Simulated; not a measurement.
# Ti2O4, r2SCAN: a self-consistent calculation at fixed positions

Program: an electronic-structure code (development build), plane waves with its own PAW datasets. The cell is strained, with displaced atoms. It was generated, and needn't be a real material.

## Input

Lengths are in Å, energies in eV and positions fractional. Keys for the starting density, mixing and convergence are left out.

```yaml
crystal:
  lattice:
    - [4.631502, 0.051706, 0.104064]
    - [0.051706, 4.548118, 0.022363]
    - [0.067028, 0.014404, 3.033919]
  atoms:
    - { symbol: Ti, position: [0.002275, 0.965594, 0.984043], spin: 1.0 }
    - { symbol: Ti, position: [0.516559, 0.519209, 0.492747], spin: 1.0 }
    - { symbol: O, position: [0.281908, 0.323277, 0.969498], spin: 0.0 }
    - { symbol: O, position: [0.198257, 0.794899, 0.496246], spin: 0.0 }
    - { symbol: O, position: [0.700985, 0.678163, 0.016429], spin: 0.0 }
    - { symbol: O, position: [0.781405, 0.180939, 0.518482], spin: 0.0 }
kpoints:
  mp_grid: { grid: [4, 4, 6], shift: [0.0, 0.5, 0.0] }
magnetization:
  spin_polarized: true
scf:
  occupations: { method: cold, width: 0.0219 }
hamiltonian:
  pseudopotentials: { kind: paw }
  xc: r2scan
total_charge: 2
basis:
  ecutwfc: 500
```

## Result

- Free energy: -7308.0115 eV per cell, -1218.0019 eV per atom (its zero depends on the PAW datasets)
- Energy extrapolated to zero smearing: -7308.0115 eV per cell
- Valence electrons: 46
- k-points at the start of the run: 48
- Spin: collinear
- Total spin moment of the cell: about 2.0 μB

Electrons near each atom are the smooth valence density's integral over a sphere (radii in Å: Ti 1.40, O 0.95). The spheres may overlap, only waves up to 11 Å⁻¹ are summed, and the values aren't ionic charges. The spin moments are the program's own, from other spheres that don't overlap.

| Atom | Electrons | Spin moment, μB |
|---|---|---|
| Ti 1 | 11.31 | -0.05 |
| Ti 2 | 11.67 | -0.05 |
| O 3 | 5.40 | 0.83 |
| O 4 | 5.69 | 0.16 |
| O 5 | 5.72 | 0.16 |
| O 6 | 5.46 | 0.73 |

Long-wave Fourier components of the smooth valence density, as its integral over the cell times exp(-iG·r), in electrons:

| h k l | d, Å | Re | Im |
|---|---|---|---|
| 1 0 0 | 4.627 | 0.11 | 0.84 |
| 0 1 0 | 4.547 | -1.13 | 3.50 |
| 1 1 0 | 3.280 | 16.8 | 0.66 |
| 1 -1 0 | 3.208 | 16.1 | -1.05 |
| 0 0 1 | 3.032 | -0.15 | 1.15 |
| 1 0 1 | 2.589 | 8.98 | 0.39 |
| 0 1 1 | 2.533 | 7.34 | 1.30 |
| 0 1 -1 | 2.512 | 4.45 | -0.46 |
| 1 0 -1 | 2.486 | 7.38 | -1.47 |
| 2 0 0 | 2.314 | -1.21 | -2.83 |
| 0 2 0 | 2.274 | 0.83 | 0.23 |
| 1 1 1 | 2.269 | -13.0 | 1.34 |
| 1 -1 1 | 2.231 | 11.6 | -0.60 |
| 1 1 -1 | 2.185 | -10.6 | 0.52 |

This state isn't known to be the ground state.
